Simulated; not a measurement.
# PbSe, a composed functional: a self-consistent calculation at fixed positions

Program: an electronic-structure code (development build), plane waves with its own PAW datasets. The cell is a known structure type with other elements put in, at an estimated volume. It was generated, and needn't be a real material.

## Input

Lengths are in Å, energies in eV and positions fractional. Keys for the starting density, mixing and convergence are left out.

```yaml
crystal:
  lattice:
    - [0.0, 3.063374, 3.063374]
    - [3.063374, 0.0, 3.063374]
    - [3.063374, 3.063374, 0.0]
  atoms:
    - { symbol: Pb, position: [0.0, 0.0, 0.0] }
    - { symbol: Se, position: [0.5, 0.5, 0.5] }
kpoints:
  mp_grid: { grid: [5, 5, 5], shift: [0.0, 0.0, 0.0] }
magnetization:
  spin_polarized: false
scf:
  occupations: { method: fermi_dirac }
  lower_state_search: "off"
hamiltonian:
  pseudopotentials: { kind: paw }
  xc: { exchange: r2scan, correlation: pbe }
basis:
  ecutwfc: 500
```

## Result

- Free energy: -17398.0958 eV per cell, -8699.0479 eV per atom (its zero depends on the PAW datasets)
- Energy extrapolated to zero smearing: -17398.0957 eV per cell
- Valence electrons: 30
- k-points at the start of the run: 10
- Spin: not polarised

Electrons near each atom are the smooth valence density's integral over a sphere (radii in Å: Pb 1.40, Se 1.40). The spheres may overlap, only waves up to 11 Å⁻¹ are summed, and the values aren't ionic charges.

| Atom | Electrons |
|---|---|
| Pb 1 | 11.78 |
| Se 2 | 15.03 |

Long-wave Fourier components of the smooth valence density, as its integral over the cell times exp(-iG·r), in electrons:

| h k l | d, Å | Re | Im |
|---|---|---|---|
| 0 0 1 | 3.537 | -3.41 | 0.00 |
| 0 1 0 | 3.537 | -3.41 | 0.00 |
| 1 0 0 | 3.537 | -3.41 | 0.00 |
| 1 1 1 | 3.537 | -3.41 | 0.00 |
| 0 1 1 | 3.063 | 18.7 | 0.00 |
| 1 0 1 | 3.063 | 18.7 | 0.00 |
| 1 1 0 | 3.063 | 18.7 | 0.00 |
| 0 1 -1 | 2.166 | 13.3 | 0.00 |
| 1 0 -1 | 2.166 | 13.3 | 0.00 |
| 1 1 2 | 2.166 | 13.3 | 0.00 |
| 1 2 1 | 2.166 | 13.3 | 0.00 |
| 1 -1 0 | 2.166 | 13.3 | 0.00 |
| 2 1 1 | 2.166 | 13.3 | 0.00 |
| 0 1 2 | 1.847 | -3.35 | 0.00 |

This state isn't known to be the ground state.
